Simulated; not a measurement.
# Cs2YCl6Ca, r2SCAN: a self-consistent calculation at fixed positions

Program: an electronic-structure code (development build), plane waves with its own PAW datasets. The cell is a known structure type with other elements put in, then strained and with its atoms displaced. It was generated, and needn't be a real material.

## Input

Lengths are in Å, energies in eV and positions fractional. Keys for the starting density, mixing and convergence are left out.

```yaml
crystal:
  lattice:
    - [-0.000532, 5.392481, 5.391279]
    - [5.392977, -0.001141, 5.391888]
    - [5.392011, 5.392123, -0.000175]
  atoms:
    - { symbol: Cs, position: [0.240674, 0.262067, 0.251619] }
    - { symbol: Cs, position: [0.748862, 0.735798, 0.750213] }
    - { symbol: "Y", position: [0.017193, 0.979299, 0.015022] }
    - { symbol: Cl, position: [0.759129, 0.242522, 0.247495] }
    - { symbol: Cl, position: [0.246301, 0.747868, 0.258178] }
    - { symbol: Cl, position: [0.250271, 0.735483, 0.763674] }
    - { symbol: Cl, position: [0.771961, 0.241832, 0.745232] }
    - { symbol: Cl, position: [0.254223, 0.233979, 0.754871] }
    - { symbol: Cl, position: [0.753686, 0.755805, 0.248242] }
    - { symbol: Ca, position: [0.488824, 0.49568, 0.49707] }
kpoints:
  mp_grid: { grid: [3, 3, 3], shift: [0.0, 0.0, 0.0] }
magnetization:
  spin_polarized: false
scf:
  occupations: { method: fermi_dirac }
  lower_state_search: "off"
hamiltonian:
  pseudopotentials: { kind: paw }
  xc: r2scan
basis:
  ecutwfc: 500
```

## Result

- Free energy: -23578.4000 eV per cell, -2357.8400 eV per atom (its zero depends on the PAW datasets)
- Energy extrapolated to zero smearing: -23578.3258 eV per cell
- Valence electrons: 81
- k-points at the start of the run: 14
- Spin: not polarised

Electrons near each atom are the smooth valence density's integral over a sphere (radii in Å: Cs 1.40, Y 1.40, Cl 1.28, Ca 1.40). The spheres may overlap, only waves up to 11 Å⁻¹ are summed, and the values aren't ionic charges.

| Atom | Electrons |
|---|---|
| Cs 1 | 6.67 |
| Cs 2 | 6.67 |
| Y 3 | 8.93 |
| Cl 4 | 6.27 |
| Cl 5 | 6.31 |
| Cl 6 | 6.27 |
| Cl 7 | 6.24 |
| Cl 8 | 6.28 |
| Cl 9 | 6.27 |
| Ca 10 | 8.47 |

Long-wave Fourier components of the smooth valence density, as its integral over the cell times exp(-iG·r), in electrons:

| h k l | d, Å | Re | Im |
|---|---|---|---|
| 0 1 0 | 6.228 | 0.13 | 0.88 |
| 1 0 0 | 6.227 | 2.12 | -1.53 |
| 0 0 1 | 6.226 | 0.79 | -0.96 |
| 1 1 1 | 6.226 | 2.18 | -1.51 |
| 1 0 1 | 5.393 | 15.2 | -1.66 |
| 0 1 1 | 5.393 | 15.4 | 0.76 |
| 1 1 0 | 5.392 | 15.4 | 0.56 |
| 1 -1 0 | 3.814 | 12.5 | 0.18 |
| 0 1 -1 | 3.813 | 12.4 | 1.83 |
| 1 2 1 | 3.813 | 12.6 | 0.70 |
| 1 1 2 | 3.813 | 12.5 | 0.64 |
| 1 0 -1 | 3.813 | 12.6 | 0.26 |
| 2 1 1 | 3.813 | 12.5 | 1.52 |
| 1 -1 1 | 3.252 | 0.06 | -2.21 |

This state isn't known to be the ground state.
